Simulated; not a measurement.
# O10RbNb3Sr2, a composed functional: a self-consistent calculation at fixed positions

Program: an electronic-structure code (development build), plane waves with its own PAW datasets. The cell is strained, with displaced atoms. It was generated, and needn't be a real material.

## Input

Lengths are in Å, energies in eV and positions fractional. Keys for the starting density, mixing and convergence are left out.

```yaml
crystal:
  lattice:
    - [4.01095797, 0.02324841, 0.02093322]
    - [0.02324841, 3.87603572, 0.01337284]
    - [0.08208482, 0.05243854, 15.38193731]
  atoms:
    - { symbol: O, position: [0.02645952, 0.48746304, 0.27012349] }
    - { symbol: O, position: [0.49050452, 0.98693054, 0.25905853] }
    - { symbol: O, position: [0.00116369, 0.51637286, 0.74361944] }
    - { symbol: O, position: [0.51125709, 0.97362813, 0.72931227] }
    - { symbol: O, position: [0.99104372, 0.03018155, 0.40026298] }
    - { symbol: O, position: [0.00878788, 0.97044227, 0.60576739] }
    - { symbol: Rb, position: [0.49538239, 0.50938932, 0.51242197] }
    - { symbol: O, position: [0.03322915, 0.48877232, 0.99931011] }
    - { symbol: O, position: [0.50004098, 0.97314778, 0.00013592] }
    - { symbol: Nb, position: [0.00484048, 0.99053016, 0.99322984] }
    - { symbol: Nb, position: [0.99408957, 0.0005947, 0.28596141] }
    - { symbol: Nb, position: [0.9881122, 0.98555696, 0.71547317] }
    - { symbol: Sr, position: [0.52310189, 0.47852219, 0.13983509] }
    - { symbol: Sr, position: [0.4944066, 0.48843546, 0.85489083] }
    - { symbol: O, position: [0.00378207, 0.01027404, 0.12349699] }
    - { symbol: O, position: [0.98996958, 0.97737943, 0.87985127] }
kpoints:
  mp_grid: { grid: [5, 5, 2], shift: [0.0, 0.5, 0.5] }
magnetization:
  spin_polarized: false
scf:
  occupations: { method: fermi_dirac }
  lower_state_search: "off"
hamiltonian:
  pseudopotentials: { kind: paw }
  xc: { exchange: r2scan, correlation: pbesol }
basis:
  ecutwfc: 500
```

## Result

- Free energy: -29841.8274 eV per cell, -1865.1142 eV per atom (its zero depends on the PAW datasets)
- Energy extrapolated to zero smearing: -29841.8272 eV per cell
- Valence electrons: 128
- k-points at the start of the run: 25
- Spin: not polarised

Electrons near each atom are the smooth valence density's integral over a sphere (radii in Å: O 0.95, Rb 1.40, Nb 1.40, Sr 1.40). The spheres may overlap, only waves up to 11 Å⁻¹ are summed, and the values aren't ionic charges.

| Atom | Electrons |
|---|---|
| O 1 | 5.85 |
| O 2 | 5.79 |
| O 3 | 5.87 |
| O 4 | 5.82 |
| O 5 | 5.77 |
| O 6 | 5.85 |
| Rb 7 | 7.45 |
| O 8 | 5.88 |
| O 9 | 5.83 |
| Nb 10 | 12.58 |
| Nb 11 | 12.15 |
| Nb 12 | 12.55 |
| Sr 13 | 7.99 |
| Sr 14 | 8.01 |
| O 15 | 5.75 |
| O 16 | 5.92 |

Long-wave Fourier components of the smooth valence density, as its integral over the cell times exp(-iG·r), in electrons:

| h k l | d, Å | Re | Im |
|---|---|---|---|
| 0 0 1 | 15.381 | 19.3 | 1.42 |
| 0 0 2 | 7.691 | -12.9 | -0.12 |
| 0 0 3 | 5.127 | 16.0 | 1.90 |
| 1 0 0 | 4.011 | 28.4 | -0.51 |
| 1 0 1 | 3.891 | 0.95 | -0.73 |
| 0 1 0 | 3.876 | 27.9 | 2.60 |
| 1 0 -1 | 3.871 | 2.76 | -0.74 |
| 0 0 4 | 3.845 | 23.3 | -0.22 |
| 0 1 1 | 3.764 | -2.59 | -0.36 |
| 0 1 -1 | 3.752 | 6.08 | 0.33 |
| 1 0 2 | 3.571 | -5.21 | 1.62 |
| 1 0 -2 | 3.541 | -6.08 | -4.58 |
| 0 1 2 | 3.470 | -4.44 | -0.70 |
| 0 1 -2 | 3.452 | -6.49 | -0.34 |

This state isn't known to be the ground state.
